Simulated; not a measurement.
# Hg2Sr2Rb2, a composed functional: a self-consistent calculation at fixed positions

Program: an electronic-structure code (development build), plane waves with its own PAW datasets. The cell is a known structure type with other elements put in, at an estimated volume. It was generated, and needn't be a real material.

## Input

Lengths are in Å, energies in eV and positions fractional. Keys for the starting density, mixing and convergence are left out.

```yaml
crystal:
  lattice:
    - [5.173891, 0.0, 0.0]
    - [-2.586945, 4.480722, 0.0]
    - [0.0, 0.0, 7.764525]
  atoms:
    - { symbol: Hg, position: [0.3333, 0.6667, 0.25] }
    - { symbol: Hg, position: [0.6666, 0.3333, 0.75] }
    - { symbol: Sr, position: [0.0, 0.0, 0.0] }
    - { symbol: Sr, position: [0.0, 0.0, 0.5] }
    - { symbol: Rb, position: [0.3333, 0.6667, 0.75] }
    - { symbol: Rb, position: [0.6666, 0.3333, 0.25] }
kpoints:
  mp_grid: { grid: [3, 3, 1], shift: [0, 0, 0] }
magnetization:
  spin_polarized: false
scf:
  occupations: { method: fermi_dirac }
hamiltonian:
  pseudopotentials: { kind: paw }
  xc: { exchange: pbesol, correlation: pbesol, exx: { coeff: 0.119 } }
basis:
  ecutwfc: 420
```

## Result

The hybrid ran on the mesh above. Its free energy and density were then corrected to a 4×4×3 mesh, by adding the change that a PBEsol run showed between the two meshes.

- Free energy: -40823.6105 eV per cell, -6803.9351 eV per atom (its zero depends on the PAW datasets)
- Valence electrons: 78
- k-points at the start of the run: 4
- Spin: not polarised

Electrons near each atom are the smooth valence density's integral over a sphere (radii in Å: Hg 1.40, Sr 1.40, Rb 1.40). The spheres may overlap, only waves up to 11 Å⁻¹ are summed, and the values aren't ionic charges.

| Atom | Electrons |
|---|---|
| Hg 1 | 18.68 |
| Hg 2 | 18.68 |
| Sr 3 | 8.05 |
| Sr 4 | 8.05 |
| Rb 5 | 7.61 |
| Rb 6 | 7.61 |

Long-wave Fourier components of the smooth valence density, as its integral over the cell times exp(-iG·r), in electrons:

| h k l | d, Å | Re | Im |
|---|---|---|---|
| 0 1 0 | 4.481 | -8.86 | 0.00 |
| 1 0 0 | 4.481 | -8.86 | -0.01 |
| 1 -1 0 | 4.481 | -8.86 | -0.01 |
| 0 0 2 | 3.882 | -28.9 | 0.00 |
| 0 1 1 | 3.881 | 16.5 | 0.00 |
| 0 1 -1 | 3.881 | -16.5 | 0.00 |
| 1 0 1 | 3.881 | -16.5 | -0.01 |
| 1 0 -1 | 3.881 | 16.5 | 0.01 |
| 1 -1 1 | 3.881 | 16.5 | 0.01 |
| 1 -1 -1 | 3.881 | -16.5 | -0.01 |
| 0 1 2 | 2.934 | 25.1 | 0.00 |
| 0 1 -2 | 2.934 | 25.1 | 0.00 |
| 1 0 2 | 2.934 | 25.1 | 0.01 |
| 1 0 -2 | 2.934 | 25.1 | 0.01 |

This state isn't known to be the ground state.
